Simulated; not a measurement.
# O8Ti4Mg2, PBE +U: a self-consistent calculation at fixed positions

Program: an electronic-structure code (development build), plane waves with its own PAW datasets. The cell matches entry 1541493 of the Crystallography Open Database, at 1.034 times its volume per atom.

## Input

Lengths are in Å, energies in eV and positions fractional. Keys for the starting density, mixing and convergence are left out.

```yaml
crystal:
  lattice:
    - [0.0, 4.28497802, 4.28497802]
    - [4.28497802, 0.0, 4.28497802]
    - [4.28497802, 4.28497802, 0.0]
  atoms:
    - { symbol: O, position: [0.375, 0.375, 0.375] }
    - { symbol: O, position: [0.375, 0.875, 0.875] }
    - { symbol: O, position: [0.375, 0.375, 0.875] }
    - { symbol: O, position: [0.875, 0.375, 0.875] }
    - { symbol: O, position: [0.875, 0.375, 0.375] }
    - { symbol: O, position: [0.875, 0.875, 0.875] }
    - { symbol: O, position: [0.375, 0.875, 0.375] }
    - { symbol: O, position: [0.875, 0.875, 0.375] }
    - { symbol: Ti, position: [0.625, 0.625, 0.625], spin: 1.0 }
    - { symbol: Ti, position: [0.125, 0.625, 0.625], spin: 1.0 }
    - { symbol: Ti, position: [0.625, 0.625, 0.125], spin: 1.0 }
    - { symbol: Ti, position: [0.625, 0.125, 0.625], spin: 1.0 }
    - { symbol: Mg, position: [0.0, 0.0, 0.0] }
    - { symbol: Mg, position: [0.25, 0.25, 0.25] }
kpoints:
  mp_grid: { grid: [4, 4, 4], shift: [0.0, 0.0, 0.0] }
magnetization:
  spin_polarized: true
scf:
  occupations: { method: fermi_dirac, width: 0.099 }
  lower_state_search: full
hamiltonian:
  pseudopotentials: { kind: paw }
  xc: pbe
  hubbard:
    projectors: all-electron-ortho-atomic
    sites: [{ species: Ti, l: d, u_eff: 2.52 }]
basis:
  ecutwfc: 420
```

## Result

- Free energy: -18396.2443 eV per cell, -1314.0174 eV per atom (its zero depends on the PAW datasets)
- Energy extrapolated to zero smearing: -18396.2424 eV per cell
- Valence electrons: 116
- k-points at the start of the run: 36 (the crystal's symmetry wasn't imposed)
- Spin: collinear
- Total spin moment of the cell: about 2.0 μB

Electrons near each atom are the smooth valence density's integral over a sphere (radii in Å: O 0.95, Ti 1.40, Mg 1.40). The spheres may overlap, only waves up to 11 Å⁻¹ are summed, and the values aren't ionic charges. The spin moments are the program's own, from other spheres that don't overlap.

| Atom | Electrons | Spin moment, μB |
|---|---|---|
| O 1 | 5.75 | 0.00 |
| O 2 | 5.75 | 0.00 |
| O 3 | 5.75 | 0.00 |
| O 4 | 5.75 | 0.00 |
| O 5 | 5.75 | 0.00 |
| O 6 | 5.75 | 0.00 |
| O 7 | 5.75 | 0.00 |
| O 8 | 5.75 | 0.00 |
| Ti 9 | 11.08 | 0.72 |
| Ti 10 | 11.08 | 0.72 |
| Ti 11 | 11.08 | -0.68 |
| Ti 12 | 11.08 | 0.72 |
| Mg 13 | 10.61 | 0.00 |
| Mg 14 | 10.61 | 0.00 |

Long-wave Fourier components of the smooth valence density, as its integral over the cell times exp(-iG·r), in electrons:

| h k l | d, Å | Re | Im |
|---|---|---|---|
| 0 0 1 | 4.948 | -5.05 | 5.05 |
| 0 1 0 | 4.948 | -5.03 | 5.03 |
| 1 0 0 | 4.948 | -5.03 | 5.03 |
| 1 1 1 | 4.948 | -5.03 | -5.03 |
| 0 1 -1 | 3.030 | 14.4 | 0.00 |
| 1 0 -1 | 3.030 | 14.4 | 0.00 |
| 1 1 2 | 3.030 | 14.4 | 0.00 |
| 1 2 1 | 3.030 | 14.5 | 0.00 |
| 1 -1 0 | 3.030 | 14.5 | 0.00 |
| 2 1 1 | 3.030 | 14.5 | 0.00 |
| 1 1 -1 | 2.584 | 15.6 | -15.6 |
| 1 2 0 | 2.584 | 15.6 | 15.6 |
| 1 2 2 | 2.584 | 15.7 | -15.7 |
| 2 1 0 | 2.584 | 15.7 | 15.7 |

This state isn't known to be the ground state.
